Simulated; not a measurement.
# B2Au, PBE: a self-consistent calculation at fixed positions

Program: an electronic-structure code (development build), plane waves with its own PAW datasets. The cell matches entry 1510576 of the Crystallography Open Database, at 0.997 times its volume per atom.

## Input

Lengths are in Å, energies in eV and positions fractional. Keys for the starting density, mixing and convergence are left out.

```yaml
crystal:
  lattice:
    - [3.136648, 0.0, 0.0]
    - [-1.568324, 2.716417, 0.0]
    - [0.0, 0.0, 3.516242]
  atoms:
    - { symbol: B, position: [0.3333, 0.6667, 0.5] }
    - { symbol: B, position: [0.6666, 0.3333, 0.5] }
    - { symbol: Au, position: [0.0, 0.0, 0.0] }
kpoints:
  mp_grid: { grid: [7, 7, 5], shift: [0.0, 0.0, 0.0] }
magnetization:
  spin_polarized: false
scf:
  occupations: { method: fermi_dirac }
  lower_state_search: "off"
hamiltonian:
  pseudopotentials: { kind: paw }
  xc: pbe
basis:
  ecutwfc: 420
```

## Result

- Free energy: -13458.6198 eV per cell, -4486.2066 eV per atom (its zero depends on the PAW datasets)
- Energy extrapolated to zero smearing: -13458.5931 eV per cell
- Valence electrons: 25
- k-points at the start of the run: 48
- Spin: not polarised

Electrons near each atom are the smooth valence density's integral over a sphere (radii in Å: B 1.15, Au 1.40). The spheres may overlap, only waves up to 11 Å⁻¹ are summed, and the values aren't ionic charges.

| Atom | Electrons |
|---|---|
| B 1 | 3.10 |
| B 2 | 3.10 |
| Au 3 | 18.00 |

Long-wave Fourier components of the smooth valence density, as its integral over the cell times exp(-iG·r), in electrons:

| h k l | d, Å | Re | Im |
|---|---|---|---|
| 0 0 1 | 3.516 | 9.73 | 0.00 |
| 0 1 0 | 2.716 | 9.50 | 0.00 |
| 1 0 0 | 2.716 | 9.49 | 0.00 |
| 1 -1 0 | 2.716 | 9.49 | 0.00 |
| 0 1 1 | 2.150 | 8.59 | 0.00 |
| 0 1 -1 | 2.150 | 8.59 | 0.00 |
| 1 0 1 | 2.150 | 8.59 | 0.00 |
| 1 0 -1 | 2.150 | 8.59 | 0.00 |
| 1 -1 1 | 2.150 | 8.59 | 0.00 |
| 1 -1 -1 | 2.150 | 8.59 | 0.00 |
| 0 0 2 | 1.758 | 6.31 | 0.00 |
| 1 1 0 | 1.568 | 4.29 | 0.00 |
| 1 -2 0 | 1.568 | 4.29 | 0.00 |
| 2 -1 0 | 1.568 | 4.29 | 0.00 |

This state isn't known to be the ground state.
